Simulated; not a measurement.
# Ho2Cl2O4H4, PBE: a self-consistent calculation at fixed positions

Program: an electronic-structure code (development build), plane waves with its own PAW datasets. The cell is a slab in vacuum. It was generated, and needn't be a real material.

## Input

Lengths are in Å, energies in eV and positions fractional. Keys for the starting density, mixing and convergence are left out.

```yaml
crystal:
  lattice:
    - [6.373412, 0.0, 0.0]
    - [-0.17827, 3.680366, 0.0]
    - [0.0, 0.0, 15.206681]
  atoms:
    - { symbol: Ho, position: [0.087032, 0.271318, 0.257821] }
    - { symbol: Ho, position: [0.583637, 0.760275, 0.160578] }
    - { symbol: Cl, position: [0.928361, 0.782614, 0.389979] }
    - { symbol: Cl, position: [0.746819, 0.250036, 0.030339] }
    - { symbol: O, position: [0.970052, 0.761214, 0.17269] }
    - { symbol: O, position: [0.702473, 0.265724, 0.246679] }
    - { symbol: H, position: [0.04114, 0.758795, 0.112555] }
    - { symbol: H, position: [0.636414, 0.279857, 0.304707] }
    - { symbol: O, position: [0.330937, 0.769348, 0.277884] }
    - { symbol: O, position: [0.339551, 0.260397, 0.140597] }
    - { symbol: H, position: [0.39836, 0.776501, 0.337456] }
    - { symbol: H, position: [0.276165, 0.25914, 0.083268] }
kpoints:
  mp_grid: { grid: [3, 5, 1], shift: [0.0, 0.5, 0.0] }
magnetization:
  spin_polarized: false
scf:
  occupations: { method: fermi_dirac }
  lower_state_search: "off"
hamiltonian:
  pseudopotentials: { kind: paw }
  xc: pbe
basis:
  ecutwfc: 420
```

## Result

- Free energy: -27137.7677 eV per cell, -2261.4806 eV per atom (its zero depends on the PAW datasets)
- Energy extrapolated to zero smearing: -27137.0116 eV per cell
- Valence electrons: 84
- k-points at the start of the run: 8
- Spin: not polarised

Electrons near each atom are the smooth valence density's integral over a sphere (radii in Å: Ho 1.40, Cl 1.28, O 0.95, H 0.66). The spheres may overlap, only waves up to 11 Å⁻¹ are summed, and the values aren't ionic charges.

| Atom | Electrons |
|---|---|
| Ho 1 | 18.80 |
| Ho 2 | 18.80 |
| Cl 3 | 6.17 |
| Cl 4 | 6.17 |
| O 5 | 5.80 |
| O 6 | 5.83 |
| H 7 | 0.92 |
| H 8 | 1.02 |
| O 9 | 5.81 |
| O 10 | 5.86 |
| H 11 | 0.97 |
| H 12 | 1.07 |

Long-wave Fourier components of the smooth valence density, as its integral over the cell times exp(-iG·r), in electrons:

| h k l | d, Å | Re | Im |
|---|---|---|---|
| 0 0 1 | 15.207 | 17.7 | -67.9 |
| 0 0 2 | 7.603 | -36.4 | -20.5 |
| 1 0 0 | 6.366 | 2.86 | 4.44 |
| 1 0 1 | 5.872 | -12.8 | 3.62 |
| 1 0 -1 | 5.872 | -9.86 | 10.1 |
| 0 0 3 | 5.069 | -14.4 | 14.7 |
| 1 0 2 | 4.881 | 0.72 | 25.7 |
| 1 0 -2 | 4.881 | -10.7 | -6.17 |
| 1 0 3 | 3.965 | 21.9 | 5.19 |
| 1 0 -3 | 3.965 | 3.32 | -12.1 |
| 0 0 4 | 3.802 | 5.84 | 9.62 |
| 0 1 0 | 3.680 | 0.02 | -0.03 |
| 0 1 1 | 3.577 | -0.02 | -0.51 |
| 0 1 -1 | 3.577 | -0.48 | -1.40 |

This state isn't known to be the ground state.
